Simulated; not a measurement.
# Bi2As2B8, r2SCAN: a self-consistent calculation at fixed positions

Program: an electronic-structure code (development build), plane waves with its own PAW datasets. The cell is a known structure type with other elements put in, at an estimated volume. It was generated, and needn't be a real material.

## Input

Lengths are in Å, energies in eV and positions fractional. Keys for the starting density, mixing and convergence are left out.

```yaml
crystal:
  lattice:
    - [0.0, 5.000317, 0.0]
    - [5.000317, 0.0, 0.0]
    - [2.500159, 2.500159, -5.758239]
  atoms:
    - { symbol: Bi, position: [0.5, 0.5, 0.0] }
    - { symbol: Bi, position: [0.25, 0.75, 0.5] }
    - { symbol: As, position: [0.0, 0.0, 0.0] }
    - { symbol: As, position: [0.75, 0.25, 0.5] }
    - { symbol: B, position: [0.229, 0.293, 0.84] }
    - { symbol: B, position: [0.043, 0.181, 0.34] }
    - { symbol: B, position: [0.931, 0.867, 0.84] }
    - { symbol: B, position: [0.617, 0.479, 0.34] }
    - { symbol: B, position: [0.521, 0.957, 0.66] }
    - { symbol: B, position: [0.707, 0.069, 0.16] }
    - { symbol: B, position: [0.819, 0.383, 0.66] }
    - { symbol: B, position: [0.133, 0.771, 0.16] }
kpoints:
  mp_grid: { grid: [4, 4, 3], shift: [0.5, 0.5, 0.5] }
magnetization:
  spin_polarized: false
scf:
  occupations: { method: methfessel_paxton, width: 0.2839 }
  lower_state_search: "off"
hamiltonian:
  pseudopotentials: { kind: paw }
  xc: r2scan
basis:
  ecutwfc: 500
```

## Result

- Free energy: -35760.8859 eV per cell, -2980.0738 eV per atom (its zero depends on the PAW datasets)
- Energy extrapolated to zero smearing: -35760.8818 eV per cell
- Valence electrons: 84
- k-points at the start of the run: 24
- Spin: not polarised

Electrons near each atom are the smooth valence density's integral over a sphere (radii in Å: Bi 1.40, As 1.40, B 1.15). The spheres may overlap, only waves up to 11 Å⁻¹ are summed, and the values aren't ionic charges.

| Atom | Electrons |
|---|---|
| Bi 1 | 13.03 |
| Bi 2 | 13.03 |
| As 3 | 16.80 |
| As 4 | 16.80 |
| B 5 | 3.41 |
| B 6 | 3.41 |
| B 7 | 3.41 |
| B 8 | 3.41 |
| B 9 | 3.41 |
| B 10 | 3.41 |
| B 11 | 3.41 |
| B 12 | 3.41 |

Long-wave Fourier components of the smooth valence density, as its integral over the cell times exp(-iG·r), in electrons:

| h k l | d, Å | Re | Im |
|---|---|---|---|
| 0 1 0 | 4.587 | 3.73 | -3.73 |
| 0 1 1 | 4.587 | 3.73 | 3.73 |
| 1 0 0 | 4.587 | 3.73 | 3.73 |
| 1 0 1 | 4.587 | 3.73 | -3.73 |
| 0 1 2 | 3.045 | 3.43 | -3.43 |
| 0 1 -1 | 3.045 | 3.41 | 3.41 |
| 1 0 2 | 3.045 | 3.42 | 3.42 |
| 1 0 -1 | 3.045 | 3.41 | -3.41 |
| 1 1 0 | 3.013 | 36.9 | 0.00 |
| 1 1 2 | 3.013 | 36.9 | 0.00 |
| 1 -1 1 | 3.013 | 36.9 | 0.00 |
| 1 -1 -1 | 3.013 | 36.9 | 0.00 |
| 0 0 2 | 2.879 | 30.4 | 0.00 |
| 0 2 1 | 2.500 | 25.8 | 0.00 |

This state isn't known to be the ground state.
